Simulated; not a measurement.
# Ag4LuBi2K2S4, r2SCAN: a self-consistent calculation at fixed positions

Program: an electronic-structure code (development build), plane waves with its own PAW datasets. The cell is a stack of two films. It was generated, and needn't be a real material.

## Input

Lengths are in Å, energies in eV and positions fractional. Keys for the starting density, mixing and convergence are left out.

```yaml
crystal:
  lattice:
    - [4.712118, -0.011547, 0.011453]
    - [1.908524, -3.761988, -0.000982]
    - [0.045455, 0.027947, 18.633822]
  atoms:
    - { symbol: Ag, position: [0.625952, 0.997654, 0.083334] }
    - { symbol: Ag, position: [0.217676, 0.721548, 0.148522] }
    - { symbol: Ag, position: [0.03493, 0.286468, 0.029786] }
    - { symbol: Ag, position: [0.434142, 0.095054, 0.261175] }
    - { symbol: Lu, position: [0.824817, 0.405647, 0.209488] }
    - { symbol: Bi, position: [0.370692, 0.057187, 0.536088] }
    - { symbol: Bi, position: [0.993019, 0.756519, 0.873944] }
    - { symbol: K, position: [0.041146, 0.71468, 0.35475] }
    - { symbol: K, position: [0.669305, 0.410815, 0.700947] }
    - { symbol: S, position: [0.018827, 0.716581, 0.604123] }
    - { symbol: S, position: [0.700969, 0.368828, 0.954647] }
    - { symbol: S, position: [0.680173, 0.392876, 0.459103] }
    - { symbol: S, position: [0.341653, 0.049208, 0.800078] }
kpoints:
  mp_grid: { grid: [4, 5, 1], shift: [0.0, 0.0, 0.5] }
magnetization:
  spin_polarized: false
scf:
  occupations: { method: methfessel_paxton, width: 0.0459 }
  lower_state_search: "off"
hamiltonian:
  pseudopotentials: { kind: paw }
  xc: r2scan
basis:
  ecutwfc: 500
```

## Result

- Free energy: -76692.4015 eV per cell, -5899.4155 eV per atom (its zero depends on the PAW datasets)
- Energy extrapolated to zero smearing: -76692.4014 eV per cell
- Valence electrons: 173
- k-points at the start of the run: 11
- Spin: not polarised

Electrons near each atom are the smooth valence density's integral over a sphere (radii in Å: Ag 1.40, Lu 1.40, Bi 1.40, K 1.40, S 1.32). The spheres may overlap, only waves up to 11 Å⁻¹ are summed, and the values aren't ionic charges.

| Atom | Electrons |
|---|---|
| Ag 1 | 18.07 |
| Ag 2 | 18.16 |
| Ag 3 | 18.43 |
| Ag 4 | 18.22 |
| Lu 5 | 22.88 |
| Bi 6 | 12.54 |
| Bi 7 | 12.55 |
| K 8 | 7.89 |
| K 9 | 7.86 |
| S 10 | 5.25 |
| S 11 | 5.65 |
| S 12 | 5.21 |
| S 13 | 5.21 |

Long-wave Fourier components of the smooth valence density, as its integral over the cell times exp(-iG·r), in electrons:

| h k l | d, Å | Re | Im |
|---|---|---|---|
| 0 0 1 | 18.634 | 35.8 | -46.0 |
| 0 0 2 | 9.317 | -8.23 | -34.1 |
| 0 0 3 | 6.211 | -21.8 | 11.9 |
| 0 0 4 | 4.658 | 10.4 | -6.71 |
| 1 0 0 | 4.197 | 7.46 | 4.76 |
| 1 0 1 | 4.099 | 20.2 | 12.0 |
| 1 0 -1 | 4.089 | 16.0 | 4.73 |
| 1 0 2 | 3.835 | 10.3 | 3.73 |
| 1 0 -2 | 3.818 | 5.72 | -13.1 |
| 1 1 0 | 3.781 | -14.8 | -7.13 |
| 0 1 0 | 3.757 | 5.14 | -11.9 |
| 0 0 5 | 3.727 | -0.24 | -16.2 |
| 1 1 1 | 3.707 | -6.64 | 6.22 |
| 1 1 -1 | 3.704 | 7.42 | -8.74 |

This state isn't known to be the ground state.
